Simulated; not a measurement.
# Eu2Hg4, r2SCAN with spin-orbit coupling: a self-consistent calculation at fixed positions

Program: an electronic-structure code (development build), plane waves with its own PAW datasets. The cell matches entry 1524568 of the Crystallography Open Database, at 0.984 times its volume per atom.

## Input

Lengths are in Å, energies in eV and positions fractional. Keys for the starting density, mixing and convergence are left out.

```yaml
crystal:
  lattice:
    - [2.471788, 4.281265, 0.0]
    - [-2.471787, 4.281265, 3.685301]
    - [4.943575, 0.0, 3.685301]
  atoms:
    - { symbol: Eu, position: [0.0, 0.0, 0.0], spin: 7, spin_axis: [0.80174, 0.0, 0.59767] }
    - { symbol: Eu, position: [0.5, 0.5, 0.5], spin: -7, spin_axis: [0.80174, 0.0, 0.59767] }
    - { symbol: Hg, position: [0.25, 0.4167, 0.0833] }
    - { symbol: Hg, position: [0.75, 0.9167, 0.5833] }
    - { symbol: Hg, position: [0.24995, 0.08335, 0.41665] }
    - { symbol: Hg, position: [0.74995, 0.58335, 0.91665] }
kpoints:
  mp_grid: { grid: [5, 3, 3], shift: [0.0, 0.0, 0.0] }
magnetization:
  noncollinear: true
  spin_orbit: true
scf:
  occupations: { method: fermi_dirac }
hamiltonian:
  pseudopotentials: { kind: paw_fr }
  xc: r2scan
basis:
  ecutwfc: 500
```

## Result

- Free energy: -72739.5982 eV per cell, -12123.2664 eV per atom (its zero depends on the PAW datasets)
- Energy extrapolated to zero smearing: -72739.4996 eV per cell
- Valence electrons: 114
- k-points at the start of the run: 23
- Spin: spinor wavefunctions
- Total spin moment of the cell: about (0.0, 0.0, 0.0) μB

Electrons near each atom are the smooth valence density's integral over a sphere (radii in Å: Eu 1.40, Hg 1.40). The spheres may overlap, only waves up to 11 Å⁻¹ are summed, and the values aren't ionic charges. The spin moments are the program's own, under a smooth weight round each atom that overlaps its neighbours', so an atom can show some of a neighbour's spin and they needn't add up to the total.

| Atom | Electrons | Spin moment (x, y, z), μB |
|---|---|---|
| Eu 1 | 14.75 | 5.16, 0.00, 3.85 |
| Eu 2 | 14.75 | -5.16, 0.00, -3.85 |
| Hg 3 | 18.69 | 0.00, 0.00, 0.00 |
| Hg 4 | 18.69 | 0.00, 0.00, 0.00 |
| Hg 5 | 18.69 | 0.00, 0.00, 0.00 |
| Hg 6 | 18.69 | 0.00, 0.00, 0.00 |

Long-wave Fourier components of the smooth valence density, as its integral over the cell times exp(-iG·r), in electrons:

| h k l | d, Å | Re | Im |
|---|---|---|---|
| 1 1 0 | 4.281 | -6.59 | 0.00 |
| 1 0 1 | 4.281 | -6.61 | -0.01 |
| 0 1 -1 | 4.281 | -6.62 | 0.01 |
| 0 1 1 | 3.685 | -35.4 | 0.00 |
| 1 0 -1 | 2.793 | 41.7 | 0.00 |
| 1 2 1 | 2.793 | 41.7 | 0.00 |
| 1 1 2 | 2.793 | 41.7 | 0.01 |
| 1 -1 0 | 2.793 | 41.7 | 0.01 |
| 0 0 2 | 2.793 | 41.7 | 0.01 |
| 0 2 0 | 2.793 | 41.7 | -0.01 |
| 2 1 1 | 2.472 | 57.1 | 0.01 |
| 1 2 -1 | 2.472 | 57.1 | -0.01 |
| 1 -1 2 | 2.472 | 57.1 | 0.03 |
| 2 2 0 | 2.141 | -3.70 | 0.00 |

This state isn't known to be the ground state.
